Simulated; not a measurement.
# Cu4Zn2Si2S8, r2SCAN: a self-consistent calculation at fixed positions

Program: an electronic-structure code (development build), plane waves with its own PAW datasets. The cell is strained, with displaced atoms. It was generated, and needn't be a real material.

## Input

Lengths are in Å, energies in eV and positions fractional. Keys for the starting density, mixing and convergence are left out.

```yaml
crystal:
  lattice:
    - [7.293105, -0.001563, -0.012544]
    - [-0.001345, 6.283458, 0.005463]
    - [-0.010355, 0.00524, 6.044754]
  atoms:
    - { symbol: Cu, position: [0.268757, 0.236179, 0.309757] }
    - { symbol: Cu, position: [0.219866, 0.856249, 0.837271] }
    - { symbol: Cu, position: [0.737017, 0.171991, 0.312656] }
    - { symbol: Cu, position: [0.733536, 0.812586, 0.824686] }
    - { symbol: Zn, position: [0.980864, 0.367157, 0.828591] }
    - { symbol: Zn, position: [0.525976, 0.672534, 0.309777] }
    - { symbol: Si, position: [0.982918, 0.704637, 0.35068] }
    - { symbol: Si, position: [0.490479, 0.299411, 0.814177] }
    - { symbol: S, position: [0.963274, 0.3697, 0.507519] }
    - { symbol: S, position: [0.501213, 0.657918, 0.966286] }
    - { symbol: S, position: [0.955315, 0.723235, 0.999353] }
    - { symbol: S, position: [0.527372, 0.335792, 0.543336] }
    - { symbol: S, position: [0.260316, 0.16287, 0.95501] }
    - { symbol: S, position: [0.1846, 0.851779, 0.4261] }
    - { symbol: S, position: [0.717057, 0.200615, 0.987679] }
    - { symbol: S, position: [0.732558, 0.820907, 0.445059] }
kpoints:
  mp_grid: { grid: [3, 3, 3], shift: [0.0, 0.0, 0.0] }
magnetization:
  spin_polarized: false
scf:
  occupations: { method: gaussian, width: 0.2173 }
  lower_state_search: "off"
hamiltonian:
  pseudopotentials: { kind: paw }
  xc: r2scan
basis:
  ecutwfc: 500
```

## Result

- Free energy: -41702.7938 eV per cell, -2606.4246 eV per atom (its zero depends on the PAW datasets)
- Energy extrapolated to zero smearing: -41702.7938 eV per cell
- Valence electrons: 156
- k-points at the start of the run: 14
- Spin: not polarised

Electrons near each atom are the smooth valence density's integral over a sphere (radii in Å: Cu 1.40, Zn 1.40, Si 1.40, S 1.32). The spheres may overlap, only waves up to 11 Å⁻¹ are summed, and the values aren't ionic charges.

| Atom | Electrons |
|---|---|
| Cu 1 | 18.44 |
| Cu 2 | 18.75 |
| Cu 3 | 19.06 |
| Cu 4 | 19.15 |
| Zn 5 | 11.72 |
| Zn 6 | 11.88 |
| Si 7 | 4.63 |
| Si 8 | 4.96 |
| S 9 | 5.73 |
| S 10 | 5.67 |
| S 11 | 5.81 |
| S 12 | 6.01 |
| S 13 | 5.79 |
| S 14 | 5.76 |
| S 15 | 5.87 |
| S 16 | 5.95 |

Long-wave Fourier components of the smooth valence density, as the integral over the cell of the density times exp(-iG·r), in electrons:

| h k l | d, Å | Re | Im |
|---|---|---|---|
| 1 0 0 | 7.293 | -2.13 | 7.44 |
| 0 1 0 | 6.284 | 13.3 | -0.73 |
| 0 0 1 | 6.045 | 5.36 | -1.54 |
| 1 -1 0 | 4.761 | 5.31 | 2.90 |
| 1 1 0 | 4.759 | -5.53 | -6.39 |
| 1 0 -1 | 4.662 | 5.58 | -18.2 |
| 1 0 1 | 4.646 | 5.90 | 13.4 |
| 0 1 1 | 4.360 | -26.5 | 18.9 |
| 0 1 -1 | 4.352 | 35.9 | 15.0 |
| 1 -1 -1 | 3.747 | -10.1 | 3.61 |
| 1 1 -1 | 3.741 | -11.2 | 0.47 |
| 1 1 1 | 3.738 | 7.30 | -11.1 |
| 1 -1 1 | 3.734 | 5.73 | -10.7 |
| 2 0 0 | 3.647 | -39.7 | -10.4 |

This state isn't known to be the ground state.
